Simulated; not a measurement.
# AuLu, PBE: a self-consistent calculation at fixed positions

Program: an electronic-structure code (development build), plane waves with its own PAW datasets. The cell matches entry 1510226 of the Crystallography Open Database, at 0.978 times its volume per atom.

## Input

Lengths are in Å, energies in eV and positions fractional. Keys for the starting density, mixing and convergence are left out.

```yaml
crystal:
  lattice:
    - [3.469793, 0.0, 0.0]
    - [0.0, 3.469793, 0.0]
    - [0.0, 0.0, 3.469793]
  atoms:
    - { symbol: Au, position: [0.0, 0.0, 0.0] }
    - { symbol: Lu, position: [0.5, 0.5, 0.5] }
kpoints:
  mp_grid: { grid: [5, 5, 5], shift: [0.5, 0.5, 0.5] }
magnetization:
  spin_polarized: false
scf:
  occupations: { method: cold, width: 0.1549 }
  lower_state_search: "off"
hamiltonian:
  pseudopotentials: { kind: paw }
  xc: pbe
basis:
  ecutwfc: 420
```

## Result

- Free energy: -27883.3441 eV per cell, -13941.6720 eV per atom (its zero depends on the PAW datasets)
- Energy extrapolated to zero smearing: -27883.3451 eV per cell
- Valence electrons: 44
- k-points at the start of the run: 10
- Spin: not polarised

Electrons near each atom are the smooth valence density's integral over a sphere (radii in Å: Au 1.40, Lu 1.40). The spheres may overlap, only waves up to 11 Å⁻¹ are summed, and the values aren't ionic charges.

| Atom | Electrons |
|---|---|
| Au 1 | 17.96 |
| Lu 2 | 22.89 |

Long-wave Fourier components of the smooth valence density, as its integral over the cell times exp(-iG·r), in electrons:

| h k l | d, Å | Re | Im |
|---|---|---|---|
| 0 0 1 | 3.470 | -5.38 | 0.00 |
| 0 1 0 | 3.470 | -5.38 | 0.00 |
| 1 0 0 | 3.470 | -5.38 | 0.00 |
| 0 1 1 | 2.454 | 24.4 | 0.00 |
| 0 1 -1 | 2.454 | 24.4 | 0.00 |
| 1 0 1 | 2.454 | 24.4 | 0.00 |
| 1 0 -1 | 2.454 | 24.4 | 0.00 |
| 1 1 0 | 2.454 | 24.4 | 0.00 |
| 1 -1 0 | 2.454 | 24.4 | 0.00 |
| 1 1 1 | 2.003 | -5.67 | 0.00 |
| 1 1 -1 | 2.003 | -5.67 | 0.00 |
| 1 -1 1 | 2.003 | -5.67 | 0.00 |
| 1 -1 -1 | 2.003 | -5.67 | 0.00 |
| 0 0 2 | 1.735 | 16.0 | 0.00 |

This state isn't known to be the ground state.
